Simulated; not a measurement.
# Tl3, PBE: a self-consistent calculation at fixed positions

Program: an electronic-structure code (development build), plane waves with its own PAW datasets. The cell is a crystal's, with a point defect. It was generated, and needn't be a real material.

## Input

Lengths are in Å, energies in eV and positions fractional. Keys for the starting density, mixing and convergence are left out.

```yaml
crystal:
  lattice:
    - [4.641598, -0.005557, -0.00636]
    - [-0.005557, 4.647728, 0.02345]
    - [-0.00636, 0.02345, 4.673681]
  atoms:
    - { symbol: Tl, position: [0.024011, 0.544461, 0.530056] }
    - { symbol: Tl, position: [0.488809, 0.005348, 0.512469] }
    - { symbol: Tl, position: [0.546814, 0.502189, 0.951846] }
kpoints:
  mp_grid: { grid: [4, 4, 4], shift: [0.0, 0.0, 0.5] }
magnetization:
  spin_polarized: false
scf:
  occupations: { method: fermi_dirac }
  lower_state_search: "off"
hamiltonian:
  pseudopotentials: { kind: paw }
  xc: pbe
basis:
  ecutwfc: 420
```

## Result

- Free energy: -34331.6759 eV per cell, -11443.8920 eV per atom (its zero depends on the PAW datasets)
- Energy extrapolated to zero smearing: -34331.6381 eV per cell
- Valence electrons: 39
- k-points at the start of the run: 32
- Spin: not polarised

Electrons near each atom are the smooth valence density's integral over a sphere (radii in Å: Tl 1.40). The spheres may overlap, only waves up to 11 Å⁻¹ are summed, and the values aren't ionic charges.

| Atom | Electrons |
|---|---|
| Tl 1 | 11.28 |
| Tl 2 | 11.27 |
| Tl 3 | 11.28 |

Long-wave Fourier components of the smooth valence density, as its integral over the cell times exp(-iG·r), in electrons:

| h k l | d, Å | Re | Im |
|---|---|---|---|
| 0 0 1 | 4.673 | -9.97 | 5.47 |
| 0 1 0 | 4.647 | -9.32 | 2.47 |
| 1 0 0 | 4.642 | -9.36 | 0.68 |
| 0 1 1 | 3.312 | -8.04 | -4.75 |
| 1 0 -1 | 3.298 | -6.31 | 5.09 |
| 1 0 1 | 3.289 | -7.10 | 2.39 |
| 1 -1 0 | 3.288 | -7.72 | -3.85 |
| 1 1 0 | 3.280 | -7.16 | 0.57 |
| 0 1 -1 | 3.279 | -7.16 | 1.32 |
| 1 -1 -1 | 2.701 | 16.9 | -0.34 |
| 1 1 1 | 2.692 | 17.1 | -3.81 |
| 1 1 -1 | 2.678 | 16.8 | -4.21 |
| 1 -1 1 | 2.678 | 18.1 | -0.08 |
| 0 0 2 | 2.337 | 13.6 | 0.17 |

This state isn't known to be the ground state.
